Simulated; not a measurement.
# Te2Ho2, PBE +U: a self-consistent calculation at fixed positions

Program: an electronic-structure code (development build), plane waves with its own PAW datasets. The cell matches entry 1539383 of the Crystallography Open Database, at 1.036 times its volume per atom.

## Input

Lengths are in Å, energies in eV and positions fractional. Keys for the starting density, mixing and convergence are left out.

```yaml
crystal:
  lattice:
    - [3.08117278, 6.16234557, 3.08117278]
    - [3.08117278, 0.0, 3.08117278]
    - [-3.08117278, 0.0, 3.08117278]
  atoms:
    - { symbol: Te, position: [0.0, 0.5, 0.5] }
    - { symbol: Te, position: [0.5, 0.5, 0.0] }
    - { symbol: Ho, position: [0.0, 0.0, 0.0], spin: 4.0 }
    - { symbol: Ho, position: [0.5, 0.0, 0.5], spin: 4.0 }
kpoints:
  mp_grid: { grid: [3, 5, 4], shift: [0.0, 0.0, 0.5] }
magnetization:
  spin_polarized: true
scf:
  occupations: { method: fermi_dirac }
  lower_state_search: full
hamiltonian:
  pseudopotentials: { kind: paw }
  xc: pbe
  hubbard:
    projectors: all-electron-ortho-atomic
    sites: [{ species: Ho, l: f, u_eff: 2.17 }]
basis:
  ecutwfc: 420
```

## Result

- Free energy: -36604.1108 eV per cell, -9151.0277 eV per atom (its zero depends on the PAW datasets)
- Energy extrapolated to zero smearing: -36604.0527 eV per cell
- Valence electrons: 74
- k-points at the start of the run: 30 (the crystal's symmetry wasn't imposed)
- Spin: collinear
- Total spin moment of the cell: about 0.0 μB

Electrons near each atom are the smooth valence density's integral over a sphere (radii in Å: Te 1.40, Ho 1.40). The spheres may overlap, only waves up to 11 Å⁻¹ are summed, and the values aren't ionic charges. The spin moments are the program's own, from other spheres that don't overlap.

| Atom | Electrons | Spin moment, μB |
|---|---|---|
| Te 1 | 14.31 | 0.01 |
| Te 2 | 14.31 | -0.01 |
| Ho 3 | 18.97 | -3.26 |
| Ho 4 | 18.97 | 3.26 |

Long-wave Fourier components of the smooth valence density, as its integral over the cell times exp(-iG·r), in electrons:

| h k l | d, Å | Re | Im |
|---|---|---|---|
| 0 1 0 | 3.558 | 8.53 | 0.00 |
| 1 0 1 | 3.558 | 8.51 | 0.00 |
| 1 0 -1 | 3.558 | 8.51 | 0.00 |
| 2 1 0 | 3.558 | 8.53 | 0.00 |
| 2 0 0 | 3.081 | 46.9 | 0.00 |
| 1 1 1 | 3.081 | 46.9 | 0.00 |
| 1 1 -1 | 3.081 | 46.9 | 0.00 |
| 1 -1 1 | 2.179 | 34.2 | 0.00 |
| 1 -1 -1 | 2.179 | 34.2 | 0.00 |
| 3 1 1 | 2.179 | 34.2 | 0.00 |
| 3 1 -1 | 2.179 | 34.2 | 0.00 |
| 0 0 2 | 2.179 | 34.2 | 0.00 |
| 2 2 0 | 2.179 | 34.2 | 0.00 |
| 2 -1 0 | 1.858 | 6.61 | 0.00 |

This state isn't known to be the ground state. An open f shell has many self-consistent states, and a run often ends in a higher one.
